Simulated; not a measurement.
# Zr2S, r2SCANh: a self-consistent calculation at fixed positions

Program: an electronic-structure code (development build), plane waves with its own PAW datasets. The cell is a known structure type with other elements put in, at an estimated volume. It was generated, and needn't be a real material.

## Input

Lengths are in Å, energies in eV and positions fractional. Keys for the starting density, mixing and convergence are left out.

```yaml
crystal:
  lattice:
    - [0.0, 2.925897, 0.0]
    - [2.925897, 0.0, 0.0]
    - [1.462948, 1.462948, -6.852624]
  atoms:
    - { symbol: Zr, position: [0.324, 0.324, 0.352] }
    - { symbol: Zr, position: [0.676, 0.676, 0.648] }
    - { symbol: S, position: [0.0, 0.0, 0.0] }
kpoints:
  mp_grid: { grid: [4, 4, 2], shift: [0, 0, 0] }
magnetization:
  spin_polarized: false
scf:
  occupations: { method: fermi_dirac, width: 0.0249 }
hamiltonian:
  pseudopotentials: { kind: paw }
  xc: r2scanh
basis:
  ecutwfc: 500
```

## Result

The hybrid ran on the mesh above. Its free energy and density were then corrected to a 6×6×3 mesh, by adding the change that an r2SCAN run showed between the two meshes.

- Free energy: -9295.2925 eV per cell, -3098.4308 eV per atom (its zero depends on the PAW datasets)
- Valence electrons: 30
- k-points at the start of the run: 14
- Spin: not polarised

Electrons near each atom are the smooth valence density's integral over a sphere (radii in Å: Zr 1.40, S 1.32). The spheres may overlap, only waves up to 11 Å⁻¹ are summed, and the values aren't ionic charges.

| Atom | Electrons |
|---|---|
| Zr 1 | 10.27 |
| Zr 2 | 10.27 |
| S 3 | 5.19 |

Long-wave Fourier components of the smooth valence density, as its integral over the cell times exp(-iG·r), in electrons:

| h k l | d, Å | Re | Im |
|---|---|---|---|
| 0 0 1 | 6.853 | -7.24 | 0.00 |
| 0 0 2 | 3.426 | -0.22 | 0.00 |
| 0 1 0 | 2.861 | -2.53 | 0.00 |
| 1 0 0 | 2.861 | -2.53 | 0.00 |
| 0 1 1 | 2.861 | -2.53 | 0.00 |
| 1 0 1 | 2.861 | -2.53 | 0.00 |
| 0 1 -1 | 2.464 | 10.6 | 0.00 |
| 1 0 -1 | 2.464 | 10.6 | 0.00 |
| 0 1 2 | 2.464 | 10.6 | 0.00 |
| 1 0 2 | 2.464 | 10.6 | 0.00 |
| 0 0 3 | 2.284 | 8.98 | 0.00 |
| 1 1 1 | 2.069 | 7.66 | 0.00 |
| 1 -1 0 | 2.069 | 7.65 | 0.00 |
| 0 1 3 | 2.000 | -3.75 | 0.00 |

This state isn't known to be the ground state.
